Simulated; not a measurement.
# N2Sm4S3, PBE: a self-consistent calculation at fixed positions

Program: an electronic-structure code (development build), plane waves with its own PAW datasets. The cell is strained, with displaced atoms. It was generated, and needn't be a real material.

## Input

Lengths are in Å, energies in eV and positions fractional. Keys for the starting density, mixing and convergence are left out.

```yaml
crystal:
  lattice:
    - [-0.030613, 4.009763, 0.091716]
    - [6.418353, -2.056403, -0.019864]
    - [0.110415, 1.820876, -7.644282]
  atoms:
    - { symbol: "N", position: [0.324823, 0.962748, 0.352717] }
    - { symbol: "N", position: [0.717623, 0.071878, 0.641949] }
    - { symbol: Sm, position: [0.303519, 0.738039, 0.140009] }
    - { symbol: Sm, position: [0.687122, 0.271733, 0.857016] }
    - { symbol: S, position: [0.376429, 0.558076, 0.786065] }
    - { symbol: S, position: [0.60509, 0.437508, 0.223328] }
    - { symbol: S, position: [0.017317, 0.008117, 0.003061] }
    - { symbol: Sm, position: [0.107218, 0.865959, 0.64519] }
    - { symbol: Sm, position: [0.884522, 0.117019, 0.355605] }
kpoints:
  mp_grid: { grid: [5, 3, 3], shift: [0.5, 0.0, 0.0] }
magnetization:
  spin_polarized: false
scf:
  occupations: { method: fermi_dirac }
  lower_state_search: "off"
hamiltonian:
  pseudopotentials: { kind: paw }
  xc: pbe
basis:
  ecutwfc: 420
```

## Result

- Free energy: -36450.3320 eV per cell, -4050.0369 eV per atom (its zero depends on the PAW datasets)
- Energy extrapolated to zero smearing: -36448.8721 eV per cell
- Valence electrons: 92
- k-points at the start of the run: 23
- Spin: not polarised

Electrons near each atom are the smooth valence density's integral over a sphere (radii in Å: N 1.02, Sm 1.40, S 1.32). The spheres may overlap, only waves up to 11 Å⁻¹ are summed, and the values aren't ionic charges.

| Atom | Electrons |
|---|---|
| N 1 | 4.91 |
| N 2 | 4.89 |
| Sm 3 | 13.79 |
| Sm 4 | 13.86 |
| S 5 | 5.37 |
| S 6 | 5.31 |
| S 7 | 5.44 |
| Sm 8 | 13.76 |
| Sm 9 | 13.95 |

Long-wave Fourier components of the smooth valence density, as its integral over the cell times exp(-iG·r), in electrons:

| h k l | d, Å | Re | Im |
|---|---|---|---|
| 0 0 1 | 7.684 | 2.02 | -0.07 |
| 0 1 0 | 6.402 | 20.7 | -0.29 |
| 0 1 1 | 4.947 | -10.3 | -1.56 |
| 0 1 -1 | 4.891 | -18.8 | 1.90 |
| 0 0 2 | 3.842 | -14.8 | 0.14 |
| 1 -1 0 | 3.768 | -15.0 | -1.10 |
| 1 0 0 | 3.731 | 3.80 | -0.17 |
| 1 -1 1 | 3.684 | 6.87 | -1.13 |
| 1 0 1 | 3.661 | -15.9 | -0.58 |
| 0 1 2 | 3.312 | 31.9 | 0.05 |
| 0 1 -2 | 3.277 | -24.0 | 0.21 |
| 0 2 0 | 3.201 | -5.05 | -0.30 |
| 1 -1 -1 | 3.146 | -16.0 | -0.48 |
| 1 0 -1 | 3.117 | -3.36 | -2.00 |

This state isn't known to be the ground state.
